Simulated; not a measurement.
# BCOH3, a composed functional: a self-consistent calculation at fixed positions

Program: an electronic-structure code (development build), plane waves with its own PAW datasets. The system is an isolated atom, molecule or cluster in a periodic box.

## Input

Lengths are in Å, energies in eV and positions fractional. Keys for the starting density, mixing and convergence are left out.

```yaml
crystal:
  lattice:
    - [11.012735, 0.0, 0.0]
    - [0.0, 9.751206, 0.0]
    - [0.0, 0.0, 11.445793]
  atoms:
    - { symbol: B, position: [0.535385347, 0.557935456, 0.413993532], spin: 1.0 }
    - { symbol: C, position: [0.498266707, 0.461752927, 0.528687162], spin: 1.0 }
    - { symbol: O, position: [0.448712245, 0.553639058, 0.617144029], spin: 0.0 }
    - { symbol: H, position: [0.630337284, 0.564763313, 0.382855971], spin: 0.0 }
    - { symbol: H, position: [0.576577969, 0.420350123, 0.562650521], spin: 0.0 }
    - { symbol: H, position: [0.369662716, 0.579649877, 0.575530928], spin: 0.0 }
kpoints:
  mp_grid: { grid: [1, 1, 1], shift: [0.0, 0.0, 0.0] }
magnetization:
  spin_polarized: true
scf:
  occupations: { method: fermi_dirac }
hamiltonian:
  pseudopotentials: { kind: paw }
  xc: { exchange: { b88: 0.16, slater: 0.84 }, correlation: lda }
basis:
  ecutwfc: 420
```

## Result

- Free energy: -995.8499 eV per cell, -165.9750 eV per atom (its zero depends on the PAW datasets)
- Energy extrapolated to zero smearing: -995.8226 eV per cell
- Valence electrons: 16
- k-points at the start of the run: 1
- Spin: collinear
- Total spin moment of the cell: about 1.9 μB

Electrons near each atom are the smooth valence density's integral over a sphere (radii in Å: B 1.15, C 1.06, O 0.95, H 0.66). The spheres may overlap, only waves up to 11 Å⁻¹ are summed, and the values aren't ionic charges. The spin moments are the program's own, from other spheres that don't overlap.

| Atom | Electrons | Spin moment, μB |
|---|---|---|
| B 1 | 2.83 | 0.10 |
| C 2 | 4.24 | 0.10 |
| O 3 | 5.80 | 0.09 |
| H 4 | 0.84 | 0.01 |
| H 5 | 0.94 | 0.01 |
| H 6 | 0.91 | 0.00 |

Long-wave Fourier components of the smooth valence density, as its integral over the cell times exp(-iG·r), in electrons:

| h k l | d, Å | Re | Im |
|---|---|---|---|
| 0 0 1 | 11.446 | -12.9 | 3.34 |
| 1 0 0 | 11.013 | -14.4 | -0.81 |
| 0 1 0 | 9.751 | -14.3 | 2.38 |
| 1 0 1 | 7.936 | 13.8 | -2.66 |
| 1 0 -1 | 7.936 | 9.55 | 3.73 |
| 0 1 1 | 7.423 | 11.1 | -4.66 |
| 0 1 -1 | 7.423 | 11.9 | 1.56 |
| 1 1 0 | 7.301 | 13.4 | -1.25 |
| 1 -1 0 | 7.301 | 12.3 | 2.77 |
| 1 1 1 | 6.155 | -12.3 | 4.59 |
| 1 1 -1 | 6.155 | -9.37 | -3.04 |
| 1 -1 1 | 6.155 | -12.3 | 0.36 |
| 1 -1 -1 | 6.155 | -7.67 | -3.91 |
| 0 0 2 | 5.723 | 5.88 | -4.89 |

This state isn't known to be the ground state.
